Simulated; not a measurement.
# V4Pd4Cd3F3, a composed functional: a self-consistent calculation at fixed positions

Program: an electronic-structure code (development build), plane waves with its own PAW datasets. The cell is a stack of two films. It was generated, and needn't be a real material.

## Input

Lengths are in Å, energies in eV and positions fractional. Keys for the starting density, mixing and convergence are left out.

```yaml
crystal:
  lattice:
    - [3.507979, 0.023713, -0.039965]
    - [0.959532, -3.221639, -0.000841]
    - [-0.247644, -0.069268, 21.620671]
  atoms:
    - { symbol: V, position: [0.83256, 0.333372, 0.02614] }
    - { symbol: V, position: [0.778694, 0.343553, 0.157012] }
    - { symbol: V, position: [0.787977, 0.37853, 0.267851] }
    - { symbol: V, position: [0.834402, 0.376805, 0.378674] }
    - { symbol: Pd, position: [0.250291, 0.877623, 0.086567] }
    - { symbol: Pd, position: [0.330618, 0.858782, 0.212851] }
    - { symbol: Pd, position: [0.307702, 0.894242, 0.326168] }
    - { symbol: Pd, position: [0.32953, 0.876844, 0.448043] }
    - { symbol: Cd, position: [0.286094, 0.536657, 0.54501] }
    - { symbol: Cd, position: [0.615117, 0.90129, 0.714207] }
    - { symbol: Cd, position: [0.017973, 0.282639, 0.8932] }
    - { symbol: F, position: [0.657782, 0.964474, 0.594946] }
    - { symbol: F, position: [0.007899, 0.261856, 0.765512] }
    - { symbol: F, position: [0.265226, 0.555983, 0.927646] }
kpoints:
  mp_grid: { grid: [5, 6, 1], shift: [0.5, 0.5, 0.5] }
magnetization:
  spin_polarized: false
scf:
  occupations: { method: cold, width: 0.0682 }
  lower_state_search: "off"
hamiltonian:
  pseudopotentials: { kind: paw }
  xc: { exchange: rpbe, correlation: pbe }
basis:
  ecutwfc: 420
```

## Result

- Free energy: -66798.8020 eV per cell, -4771.3430 eV per atom (its zero depends on the PAW datasets)
- Energy extrapolated to zero smearing: -66798.8011 eV per cell
- Valence electrons: 205
- k-points at the start of the run: 15
- Spin: not polarised

Electrons near each atom are the smooth valence density's integral over a sphere (radii in Å: V 1.40, Pd 1.40, Cd 1.40, F 0.96). The spheres may overlap, only waves up to 11 Å⁻¹ are summed, and the values aren't ionic charges.

| Atom | Electrons |
|---|---|
| V 1 | 12.05 |
| V 2 | 12.40 |
| V 3 | 12.79 |
| V 4 | 12.40 |
| Pd 5 | 17.53 |
| Pd 6 | 17.86 |
| Pd 7 | 17.85 |
| Pd 8 | 17.37 |
| Cd 9 | 18.72 |
| Cd 10 | 18.49 |
| Cd 11 | 19.89 |
| F 12 | 6.66 |
| F 13 | 6.64 |
| F 14 | 7.06 |

Long-wave Fourier components of the smooth valence density, as its integral over the cell times exp(-iG·r), in electrons:

| h k l | d, Å | Re | Im |
|---|---|---|---|
| 0 0 1 | 21.616 | -3.45 | -31.6 |
| 0 0 2 | 10.808 | -5.01 | 1.69 |
| 0 0 3 | 7.205 | -1.76 | 1.78 |
| 0 0 4 | 5.404 | 1.66 | 2.33 |
| 0 0 5 | 4.323 | -25.0 | 15.4 |
| 0 0 6 | 3.603 | -32.6 | -36.4 |
| 1 0 0 | 3.368 | -1.59 | -20.7 |
| 1 0 -1 | 3.340 | 40.3 | 3.73 |
| 1 0 1 | 3.316 | 14.6 | 15.1 |
| 1 0 -2 | 3.237 | -0.63 | -45.2 |
| 0 1 0 | 3.228 | 8.06 | 2.38 |
| 0 1 1 | 3.196 | 3.19 | -26.0 |
| 1 0 2 | 3.194 | 16.0 | -3.02 |
| 0 1 -1 | 3.190 | -15.3 | -21.8 |

This state isn't known to be the ground state.
